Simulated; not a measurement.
# Ru2C2S6, a composed functional: a self-consistent calculation at fixed positions

Program: an electronic-structure code (development build), plane waves with its own PAW datasets. The cell is a known structure type with other elements put in, at an estimated volume. It was generated, and needn't be a real material.

## Input

Lengths are in Å, energies in eV and positions fractional. Keys for the starting density, mixing and convergence are left out.

```yaml
crystal:
  lattice:
    - [5.7613853, 0.0, 0.0]
    - [-2.88069314, 4.9895074, 0.0]
    - [-2.88069314, 1.66316518, 6.13613744]
  atoms:
    - { symbol: Ru, position: [0.0, 0.0, 0.0] }
    - { symbol: Ru, position: [0.5, 0.5, 0.5] }
    - { symbol: C, position: [0.25, 0.75, 0.75] }
    - { symbol: C, position: [0.75, 0.25, 0.25] }
    - { symbol: S, position: [0.9701, 0.4701, 0.75] }
    - { symbol: S, position: [0.5299, 0.75, 0.75] }
    - { symbol: S, position: [0.25, 0.0299, 0.75] }
    - { symbol: S, position: [0.0299, 0.5299, 0.25] }
    - { symbol: S, position: [0.4701, 0.25, 0.25] }
    - { symbol: S, position: [0.75, 0.9701, 0.25] }
kpoints:
  mp_grid: { grid: [4, 4, 3], shift: [0.0, 0.0, 0.0] }
magnetization:
  spin_polarized: false
scf:
  occupations: { method: fermi_dirac, width: 0.0387 }
  lower_state_search: "off"
hamiltonian:
  pseudopotentials: { kind: paw }
  xc: { exchange: slater, correlation: vwn5 }
basis:
  ecutwfc: 420
```

## Result

- Free energy: -17217.8867 eV per cell, -1721.7887 eV per atom (its zero depends on the PAW datasets)
- Energy extrapolated to zero smearing: -17217.8862 eV per cell
- Valence electrons: 76
- k-points at the start of the run: 17
- Spin: not polarised

Electrons near each atom are the smooth valence density's integral over a sphere (radii in Å: Ru 1.40, C 1.06, S 1.32). The spheres may overlap, only waves up to 11 Å⁻¹ are summed, and the values aren't ionic charges.

| Atom | Electrons |
|---|---|
| Ru 1 | 14.82 |
| Ru 2 | 14.82 |
| C 3 | 4.72 |
| C 4 | 4.72 |
| S 5 | 5.72 |
| S 6 | 5.72 |
| S 7 | 5.72 |
| S 8 | 5.72 |
| S 9 | 5.72 |
| S 10 | 5.72 |

Long-wave Fourier components of the smooth valence density, as its integral over the cell times exp(-iG·r), in electrons:

| h k l | d, Å | Re | Im |
|---|---|---|---|
| 0 1 1 | 4.386 | 13.7 | 0.00 |
| 1 0 -1 | 4.386 | 13.7 | 0.00 |
| 1 -1 0 | 4.386 | 13.7 | 0.00 |
| 1 -1 -2 | 3.383 | 30.0 | 0.00 |
| 0 1 -1 | 3.383 | 30.0 | 0.00 |
| 1 0 1 | 3.383 | 30.0 | 0.00 |
| 0 0 2 | 3.068 | -0.71 | 0.00 |
| 1 1 0 | 2.881 | 16.7 | 0.00 |
| 1 -2 -1 | 2.881 | 16.7 | 0.00 |
| 2 -1 -1 | 2.881 | 16.7 | 0.00 |
| 1 1 -1 | 2.608 | -8.94 | 0.00 |
| 1 1 1 | 2.608 | 8.94 | 0.00 |
| 1 -2 0 | 2.608 | 8.94 | 0.00 |
| 1 -2 -2 | 2.608 | -8.94 | 0.00 |

This state isn't known to be the ground state.
